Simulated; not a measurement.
# Ru2Pb6, PBE: a self-consistent calculation at fixed positions

Program: an electronic-structure code (development build), plane waves with its own PAW datasets. The cell is a known structure type with other elements put in, then strained and with its atoms displaced. It was generated, and needn't be a real material.

## Input

Lengths are in Å, energies in eV and positions fractional. Keys for the starting density, mixing and convergence are left out.

```yaml
crystal:
  lattice:
    - [6.087097, 0.079197, 0.072213]
    - [0.079197, 6.119688, 0.126249]
    - [0.072213, 0.126249, 6.387848]
  atoms:
    - { symbol: Ru, position: [0.029774, 0.043377, 0.944447] }
    - { symbol: Ru, position: [0.536537, 0.458382, 0.446911] }
    - { symbol: Pb, position: [0.244192, 0.031698, 0.489629] }
    - { symbol: Pb, position: [0.500803, 0.691321, 0.95862] }
    - { symbol: Pb, position: [0.773203, 0.059225, 0.508892] }
    - { symbol: Pb, position: [0.553126, 0.232737, 0.988992] }
    - { symbol: Pb, position: [0.013317, 0.493468, 0.757371] }
    - { symbol: Pb, position: [0.039776, 0.455729, 0.301704] }
kpoints:
  mp_grid: { grid: [3, 3, 3], shift: [0.0, 0.0, 0.5] }
magnetization:
  spin_polarized: false
scf:
  occupations: { method: fermi_dirac }
  lower_state_search: "off"
hamiltonian:
  pseudopotentials: { kind: paw }
  xc: pbe
basis:
  ecutwfc: 420
```

## Result

- Free energy: -83189.5712 eV per cell, -10398.6964 eV per atom (its zero depends on the PAW datasets)
- Energy extrapolated to zero smearing: -83189.4375 eV per cell
- Valence electrons: 116
- k-points at the start of the run: 14
- Spin: not polarised

Electrons near each atom are the smooth valence density's integral over a sphere (radii in Å: Ru 1.40, Pb 1.40). The spheres may overlap, only waves up to 11 Å⁻¹ are summed, and the values aren't ionic charges.

| Atom | Electrons |
|---|---|
| Ru 1 | 14.67 |
| Ru 2 | 14.71 |
| Pb 3 | 12.00 |
| Pb 4 | 11.94 |
| Pb 5 | 12.04 |
| Pb 6 | 11.98 |
| Pb 7 | 11.97 |
| Pb 8 | 12.00 |

Long-wave Fourier components of the smooth valence density, as its integral over the cell times exp(-iG·r), in electrons:

| h k l | d, Å | Re | Im |
|---|---|---|---|
| 0 0 1 | 6.383 | -3.73 | 4.59 |
| 0 1 0 | 6.114 | -3.55 | -18.5 |
| 1 0 0 | 6.084 | 2.51 | 0.49 |
| 0 1 1 | 4.506 | -0.20 | 11.9 |
| 1 0 1 | 4.454 | -2.00 | 5.17 |
| 1 1 0 | 4.369 | 12.7 | -5.75 |
| 1 0 -1 | 4.356 | 0.55 | -6.47 |
| 0 1 -1 | 4.330 | 7.38 | -0.80 |
| 1 -1 0 | 4.260 | 4.20 | 1.73 |
| 1 1 1 | 3.682 | 5.14 | -2.71 |
| 1 -1 -1 | 3.563 | 3.99 | 5.09 |
| 1 1 -1 | 3.532 | 1.50 | -3.88 |
| 1 -1 1 | 3.523 | 0.86 | 3.94 |
| 0 0 2 | 3.191 | 32.0 | 23.6 |

This state isn't known to be the ground state.
